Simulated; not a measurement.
# I2Zr2O4H8, a composed functional: a self-consistent calculation at fixed positions

Program: an electronic-structure code (development build), plane waves with its own PAW datasets. The cell is a known structure type with other elements put in, at an estimated volume. It was generated, and needn't be a real material.

## Input

Lengths are in Å, energies in eV and positions fractional. Keys for the starting density, mixing and convergence are left out.

```yaml
crystal:
  lattice:
    - [5.625798, 0.0, 0.0]
    - [2.755321, 6.497446, 0.0]
    - [1.159385, 3.186611, 6.339637]
  atoms:
    - { symbol: I, position: [0.25309, 0.13252, 0.22338] }
    - { symbol: I, position: [0.74691, 0.86748, 0.77662] }
    - { symbol: Zr, position: [0.297, 0.406, 0.48] }
    - { symbol: Zr, position: [0.703, 0.594, 0.52] }
    - { symbol: O, position: [0.985, 0.7067, 0.308] }
    - { symbol: O, position: [0.015, 0.2933, 0.692] }
    - { symbol: O, position: [0.606, 0.4825, 0.3072] }
    - { symbol: O, position: [0.394, 0.5175, 0.6928] }
    - { symbol: H, position: [0.979161, 0.710554, 0.167861] }
    - { symbol: H, position: [0.020839, 0.289446, 0.832139] }
    - { symbol: H, position: [0.071801, 0.81468, 0.287168] }
    - { symbol: H, position: [0.928199, 0.18532, 0.712832] }
    - { symbol: H, position: [0.564661, 0.62891, 0.172618] }
    - { symbol: H, position: [0.435339, 0.37109, 0.827382] }
    - { symbol: H, position: [0.72709, 0.363156, 0.263887] }
    - { symbol: H, position: [0.27291, 0.636844, 0.736113] }
kpoints:
  mp_grid: { grid: [4, 3, 3], shift: [0.5, 0.5, 0.5] }
magnetization:
  spin_polarized: false
scf:
  occupations: { method: methfessel_paxton, width: 0.2166 }
  lower_state_search: "off"
hamiltonian:
  pseudopotentials: { kind: paw }
  xc: { exchange: slater, correlation: lda }
basis:
  ecutwfc: 420
```

## Result

- Free energy: -25210.4742 eV per cell, -1575.6546 eV per atom (its zero depends on the PAW datasets)
- Energy extrapolated to zero smearing: -25210.4726 eV per cell
- Valence electrons: 90
- k-points at the start of the run: 18
- Spin: not polarised

Electrons near each atom are the smooth valence density's integral over a sphere (radii in Å: I 1.40, Zr 1.40, O 0.95, H 0.66). The spheres may overlap, only waves up to 11 Å⁻¹ are summed, and the values aren't ionic charges.

| Atom | Electrons |
|---|---|
| I 1 | 15.06 |
| I 2 | 15.06 |
| Zr 3 | 10.51 |
| Zr 4 | 10.51 |
| O 5 | 6.05 |
| O 6 | 6.05 |
| O 7 | 6.03 |
| O 8 | 6.03 |
| H 9 | 0.95 |
| H 10 | 0.95 |
| H 11 | 0.95 |
| H 12 | 0.95 |
| H 13 | 0.95 |
| H 14 | 0.95 |
| H 15 | 0.95 |
| H 16 | 0.95 |

Long-wave Fourier components of the smooth valence density, as its integral over the cell times exp(-iG·r), in electrons:

| h k l | d, Å | Re | Im |
|---|---|---|---|
| 0 0 1 | 6.340 | -21.8 | 0.00 |
| 0 1 0 | 5.805 | -12.3 | 0.00 |
| 0 1 1 | 5.759 | 12.1 | 0.00 |
| 1 0 0 | 5.177 | -2.37 | 0.00 |
| 1 1 0 | 4.826 | -18.1 | 0.00 |
| 1 1 1 | 4.708 | -11.9 | 0.00 |
| 1 0 -1 | 4.066 | 22.0 | 0.00 |
| 1 0 1 | 3.956 | -14.8 | 0.00 |
| 0 1 -1 | 3.559 | 26.5 | 0.00 |
| 0 1 2 | 3.527 | -23.9 | 0.00 |
| 1 2 1 | 3.416 | -7.46 | 0.00 |
| 1 -1 -1 | 3.337 | 22.1 | 0.00 |
| 1 1 -1 | 3.324 | 8.16 | 0.00 |
| 1 -1 0 | 3.315 | 31.3 | 0.00 |

This state isn't known to be the ground state.
